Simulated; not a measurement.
# Li6Nd2Mo4, PBE: a self-consistent calculation at fixed positions

Program: an electronic-structure code (development build), plane waves with its own PAW datasets. The cell is a known structure type with other elements put in, at an estimated volume. It was generated, and needn't be a real material.

## Input

Lengths are in Å, energies in eV and positions fractional. Keys for the starting density, mixing and convergence are left out.

```yaml
crystal:
  lattice:
    - [2.10118556, 3.63935759, 6.69370634]
    - [-2.10118556, 3.63935759, 0.0]
    - [2.10118556, 3.63935759, -6.69370634]
  atoms:
    - { symbol: Li, position: [0.48715, 0.3334, 0.84615] }
    - { symbol: Li, position: [0.98715, 0.3334, 0.34615] }
    - { symbol: Li, position: [0.01285, 0.6666, 0.65385] }
    - { symbol: Li, position: [0.51285, 0.6666, 0.15385] }
    - { symbol: Li, position: [0.25, 0.0, 0.75] }
    - { symbol: Li, position: [0.75, 0.0, 0.25] }
    - { symbol: Nd, position: [0.0, 0.0, 0.0] }
    - { symbol: Nd, position: [0.5, 0.0, 0.5] }
    - { symbol: Mo, position: [0.29196, 0.3334, 0.04134] }
    - { symbol: Mo, position: [0.79196, 0.3334, 0.54134] }
    - { symbol: Mo, position: [0.20804, 0.6666, 0.45866] }
    - { symbol: Mo, position: [0.70804, 0.6666, 0.95866] }
kpoints:
  mp_grid: { grid: [3, 5, 3], shift: [0.0, 0.0, 0.0] }
magnetization:
  spin_polarized: true
scf:
  occupations: { method: gaussian, width: 0.0451 }
hamiltonian:
  pseudopotentials: { kind: paw }
  xc: pbe
basis:
  ecutwfc: 420
```

## Result

- Free energy: -35701.9690 eV per cell, -2975.1641 eV per atom (its zero depends on the PAW datasets)
- Energy extrapolated to zero smearing: -35701.9608 eV per cell
- Valence electrons: 102
- k-points at the start of the run: 23
- Spin: collinear
- Total spin moment of the cell: about 11.3 μB

Electrons near each atom are the smooth valence density's integral over a sphere (radii in Å: Li 1.40, Nd 1.40, Mo 1.40). The spheres may overlap, only waves up to 11 Å⁻¹ are summed, and the values aren't ionic charges. The spin moments are the program's own, from other spheres that don't overlap.

| Atom | Electrons | Spin moment, μB |
|---|---|---|
| Li 1 | 3.25 | -0.01 |
| Li 2 | 3.25 | -0.01 |
| Li 3 | 3.25 | -0.01 |
| Li 4 | 3.25 | -0.01 |
| Li 5 | 2.99 | -0.03 |
| Li 6 | 2.99 | -0.03 |
| Nd 7 | 11.77 | 3.19 |
| Nd 8 | 11.77 | 3.19 |
| Mo 9 | 12.52 | 0.82 |
| Mo 10 | 12.52 | 0.82 |
| Mo 11 | 12.52 | 0.82 |
| Mo 12 | 12.52 | 0.82 |

Long-wave Fourier components of the smooth valence density, as its integral over the cell times exp(-iG·r), in electrons:

| h k l | d, Å | Re | Im |
|---|---|---|---|
| 1 0 -1 | 6.694 | 11.2 | 0.00 |
| 0 1 0 | 3.639 | -2.07 | 0.00 |
| 1 0 1 | 3.639 | -2.06 | 0.00 |
| 1 1 1 | 3.639 | -2.05 | 0.00 |
| 2 0 -2 | 3.347 | -17.0 | 0.00 |
| 1 1 -1 | 3.197 | -10.3 | 0.00 |
| 1 -1 -1 | 3.197 | 35.8 | 0.00 |
| 0 0 2 | 3.197 | 35.8 | 0.00 |
| 2 0 0 | 3.197 | -10.4 | 0.00 |
| 0 1 2 | 3.197 | -10.4 | 0.00 |
| 2 1 0 | 3.197 | 35.9 | 0.00 |
| 2 1 -2 | 2.463 | 20.4 | 0.00 |
| 2 -1 -2 | 2.463 | 31.4 | 0.00 |
| 1 0 -3 | 2.463 | 31.4 | 0.00 |

This state isn't known to be the ground state. An open f shell has many self-consistent states, and a run often ends in a higher one.
